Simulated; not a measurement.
# Te8In4Li4, PBE: a self-consistent calculation at fixed positions

Program: an electronic-structure code (development build), plane waves with its own PAW datasets. The cell is a slab in vacuum. It was generated, and needn't be a real material.

## Input

Lengths are in Å, energies in eV and positions fractional. Keys for the starting density, mixing and convergence are left out.

```yaml
crystal:
  lattice:
    - [7.306858, 0.0, 0.0]
    - [2.839278, 5.813312, 0.0]
    - [0.0, 0.0, 19.830687]
  atoms:
    - { symbol: Te, position: [0.833621, 0.345676, 0.046474] }
    - { symbol: Te, position: [0.32641, 0.025798, 0.350331] }
    - { symbol: Te, position: [0.704556, 0.371665, 0.286488] }
    - { symbol: Te, position: [0.174132, 0.120672, 0.596538] }
    - { symbol: Te, position: [0.090819, 0.675935, 0.203702] }
    - { symbol: Te, position: [0.568999, 0.428584, 0.520908] }
    - { symbol: Te, position: [0.434777, 0.945274, 0.12924] }
    - { symbol: Te, position: [0.909906, 0.714823, 0.441432] }
    - { symbol: In, position: [0.369187, 0.756234, 0.237438] }
    - { symbol: In, position: [0.902494, 0.481562, 0.55659] }
    - { symbol: In, position: [0.531773, 0.747201, 0.019383] }
    - { symbol: In, position: [0.020032, 0.433423, 0.317706] }
    - { symbol: Li, position: [0.161805, 0.31753, 0.103948] }
    - { symbol: Li, position: [0.624844, 0.130153, 0.396663] }
    - { symbol: Li, position: [0.778497, 0.086, 0.172395] }
    - { symbol: Li, position: [0.239323, 0.800938, 0.469499] }
kpoints:
  mp_grid: { grid: [3, 3, 1], shift: [0.0, 0.5, 0.0] }
magnetization:
  spin_polarized: false
scf:
  occupations: { method: fermi_dirac }
  lower_state_search: "off"
hamiltonian:
  pseudopotentials: { kind: paw }
  xc: pbe
basis:
  ecutwfc: 420
```

## Result

- Free energy: -79052.4803 eV per cell, -4940.7800 eV per atom (its zero depends on the PAW datasets)
- Energy extrapolated to zero smearing: -79052.3385 eV per cell
- Valence electrons: 192
- k-points at the start of the run: 5
- Spin: not polarised

Electrons near each atom are the smooth valence density's integral over a sphere (radii in Å: Te 1.40, In 1.40, Li 1.40). The spheres may overlap, only waves up to 11 Å⁻¹ are summed, and the values aren't ionic charges.

| Atom | Electrons |
|---|---|
| Te 1 | 14.16 |
| Te 2 | 14.19 |
| Te 3 | 14.24 |
| Te 4 | 14.13 |
| Te 5 | 14.31 |
| Te 6 | 14.08 |
| Te 7 | 14.38 |
| Te 8 | 14.15 |
| In 9 | 11.74 |
| In 10 | 11.59 |
| In 11 | 11.54 |
| In 12 | 11.51 |
| Li 13 | 2.79 |
| Li 14 | 2.58 |
| Li 15 | 2.49 |
| Li 16 | 2.53 |

Long-wave Fourier components of the smooth valence density, as its integral over the cell times exp(-iG·r), in electrons:

| h k l | d, Å | Re | Im |
|---|---|---|---|
| 0 0 1 | 19.831 | -30.8 | -81.9 |
| 0 0 2 | 9.915 | 15.6 | -23.5 |
| 0 0 3 | 6.610 | 2.40 | 16.2 |
| 1 0 0 | 6.566 | 2.98 | -0.29 |
| 1 0 1 | 6.233 | -25.0 | 8.61 |
| 1 0 -1 | 6.233 | -14.0 | -0.61 |
| 0 1 0 | 5.813 | -19.3 | 4.31 |
| 1 1 0 | 5.794 | -9.53 | -54.1 |
| 0 1 1 | 5.579 | 29.3 | 16.5 |
| 0 1 -1 | 5.579 | -3.96 | 7.12 |
| 1 1 1 | 5.561 | -1.17 | -7.88 |
| 1 1 -1 | 5.561 | 14.5 | -9.71 |
| 1 0 2 | 5.474 | -10.9 | 29.1 |
| 1 0 -2 | 5.474 | 5.70 | 23.8 |

This state isn't known to be the ground state.
